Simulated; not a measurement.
# I4F4O8, r2SCAN: a self-consistent calculation at fixed positions

Program: an electronic-structure code (development build), plane waves with its own PAW datasets. The cell is disordered. It was generated, and needn't be a real material.

## Input

Lengths are in Å, energies in eV and positions fractional. Keys for the starting density, mixing and convergence are left out.

```yaml
crystal:
  lattice:
    - [6.473504, -0.635359, 0.170458]
    - [-0.581541, 6.216363, -0.165396]
    - [0.4334, -1.090604, 6.321684]
  atoms:
    - { symbol: I, position: [0.223659, 0.168933, 0.591411] }
    - { symbol: I, position: [0.707726, 0.989715, 0.969361] }
    - { symbol: I, position: [0.362072, 0.34292, 0.134956] }
    - { symbol: I, position: [0.730968, 0.422547, 0.752916] }
    - { symbol: F, position: [0.01067, 0.081587, 0.236949] }
    - { symbol: F, position: [0.755712, 0.713028, 0.500034] }
    - { symbol: F, position: [0.019286, 0.761814, 0.304109] }
    - { symbol: F, position: [0.820351, 0.044115, 0.502905] }
    - { symbol: O, position: [0.313053, 0.873044, 0.155075] }
    - { symbol: O, position: [0.999813, 0.79908, 0.708136] }
    - { symbol: O, position: [0.499271, 0.895909, 0.611158] }
    - { symbol: O, position: [0.607447, 0.186227, 0.371916] }
    - { symbol: O, position: [0.196753, 0.578558, 0.533607] }
    - { symbol: O, position: [0.561496, 0.760446, 0.282385] }
    - { symbol: O, position: [0.065117, 0.659172, 0.972476] }
    - { symbol: O, position: [0.396478, 0.643038, 0.806289] }
kpoints:
  mp_grid: { grid: [3, 3, 3], shift: [0.5, 0.0, 0.5] }
magnetization:
  spin_polarized: false
scf:
  occupations: { method: fermi_dirac, width: 0.1062 }
  lower_state_search: "off"
hamiltonian:
  pseudopotentials: { kind: paw }
  xc: r2scan
basis:
  ecutwfc: 500
```

## Result

- Free energy: -37844.6579 eV per cell, -2365.2911 eV per atom (its zero depends on the PAW datasets)
- Energy extrapolated to zero smearing: -37844.3735 eV per cell
- Valence electrons: 144
- k-points at the start of the run: 14
- Spin: not polarised

Electrons near each atom are the smooth valence density's integral over a sphere (radii in Å: I 1.40, F 0.96, O 0.95). The spheres may overlap, only waves up to 11 Å⁻¹ are summed, and the values aren't ionic charges.

| Atom | Electrons |
|---|---|
| I 1 | 14.62 |
| I 2 | 14.62 |
| I 3 | 14.67 |
| I 4 | 14.67 |
| F 5 | 6.55 |
| F 6 | 6.49 |
| F 7 | 6.44 |
| F 8 | 6.53 |
| O 9 | 5.15 |
| O 10 | 5.19 |
| O 11 | 5.15 |
| O 12 | 5.23 |
| O 13 | 5.15 |
| O 14 | 5.14 |
| O 15 | 5.12 |
| O 16 | 5.17 |

Long-wave Fourier components of the smooth valence density, as the integral over the cell of the density times exp(-iG·r), in electrons:

| h k l | d, Å | Re | Im |
|---|---|---|---|
| 1 0 0 | 6.370 | -5.50 | 3.96 |
| 0 0 1 | 6.281 | -8.57 | 3.71 |
| 0 1 0 | 6.026 | 12.9 | 2.14 |
| 0 1 -1 | 4.816 | -3.86 | 11.6 |
| 1 -1 0 | 4.813 | 12.2 | 0.08 |
| 1 0 1 | 4.648 | -20.8 | 2.78 |
| 1 0 -1 | 4.316 | 3.82 | -0.11 |
| 1 -1 1 | 4.262 | -1.82 | -3.75 |
| 1 1 0 | 4.042 | -1.98 | 17.6 |
| 0 1 1 | 3.995 | -4.60 | -10.5 |
| 1 1 -1 | 3.525 | -6.69 | 13.5 |
| 1 -1 -1 | 3.493 | -12.9 | 14.4 |
| 1 1 1 | 3.286 | 19.3 | 13.2 |
| 2 0 0 | 3.185 | -18.1 | -4.09 |

This state isn't known to be the ground state.
